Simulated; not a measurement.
# Hf2Pd4, r2SCAN: a self-consistent calculation at fixed positions

Program: an electronic-structure code (development build), plane waves with its own PAW datasets. The cell is a known structure type with other elements put in, at an estimated volume. It was generated, and needn't be a real material.

## Input

Lengths are in Å, energies in eV and positions fractional. Keys for the starting density, mixing and convergence are left out.

```yaml
crystal:
  lattice:
    - [0.0, 3.599894, 3.599894]
    - [3.599894, 0.0, 3.599894]
    - [3.599894, 3.599894, 0.0]
  atoms:
    - { symbol: Hf, position: [0.0, 0.0, 0.0] }
    - { symbol: Hf, position: [0.25, 0.25, 0.25] }
    - { symbol: Pd, position: [0.625, 0.625, 0.625] }
    - { symbol: Pd, position: [0.125, 0.625, 0.625] }
    - { symbol: Pd, position: [0.625, 0.625, 0.125] }
    - { symbol: Pd, position: [0.625, 0.125, 0.625] }
kpoints:
  mp_grid: { grid: [4, 4, 4], shift: [0.0, 0.0, 0.0] }
magnetization:
  spin_polarized: false
scf:
  occupations: { method: gaussian, width: 0.0486 }
  lower_state_search: "off"
hamiltonian:
  pseudopotentials: { kind: paw }
  xc: r2scan
basis:
  ecutwfc: 500
```

## Result

- Free energy: -59411.6577 eV per cell, -9901.9430 eV per atom (its zero depends on the PAW datasets)
- Energy extrapolated to zero smearing: -59411.6559 eV per cell
- Valence electrons: 124
- k-points at the start of the run: 8
- Spin: not polarised

Electrons near each atom are the smooth valence density's integral over a sphere (radii in Å: Hf 1.40, Pd 1.40). The spheres may overlap, only waves up to 11 Å⁻¹ are summed, and the values aren't ionic charges.

| Atom | Electrons |
|---|---|
| Hf 1 | 23.93 |
| Hf 2 | 23.93 |
| Pd 3 | 17.79 |
| Pd 4 | 17.79 |
| Pd 5 | 17.79 |
| Pd 6 | 17.79 |

Long-wave Fourier components of the smooth valence density, as the integral over the cell of the density times exp(-iG·r), in electrons:

| h k l | d, Å | Re | Im |
|---|---|---|---|
| 0 0 1 | 4.157 | 0.49 | -0.49 |
| 0 1 0 | 4.157 | 0.49 | -0.49 |
| 1 0 0 | 4.157 | 0.49 | -0.49 |
| 1 1 1 | 4.157 | 0.49 | 0.49 |
| 0 1 -1 | 2.546 | 30.6 | 0.00 |
| 1 0 -1 | 2.546 | 30.6 | 0.00 |
| 1 1 2 | 2.546 | 30.6 | 0.00 |
| 1 2 1 | 2.546 | 30.6 | 0.00 |
| 1 -1 0 | 2.546 | 30.6 | 0.00 |
| 2 1 1 | 2.546 | 30.6 | 0.00 |
| 0 1 2 | 2.171 | 25.0 | 25.0 |
| 0 2 1 | 2.171 | 25.0 | 25.0 |
| 1 0 2 | 2.171 | 25.0 | 25.0 |
| 1 1 -1 | 2.171 | 25.0 | -25.0 |

This state isn't known to be the ground state.
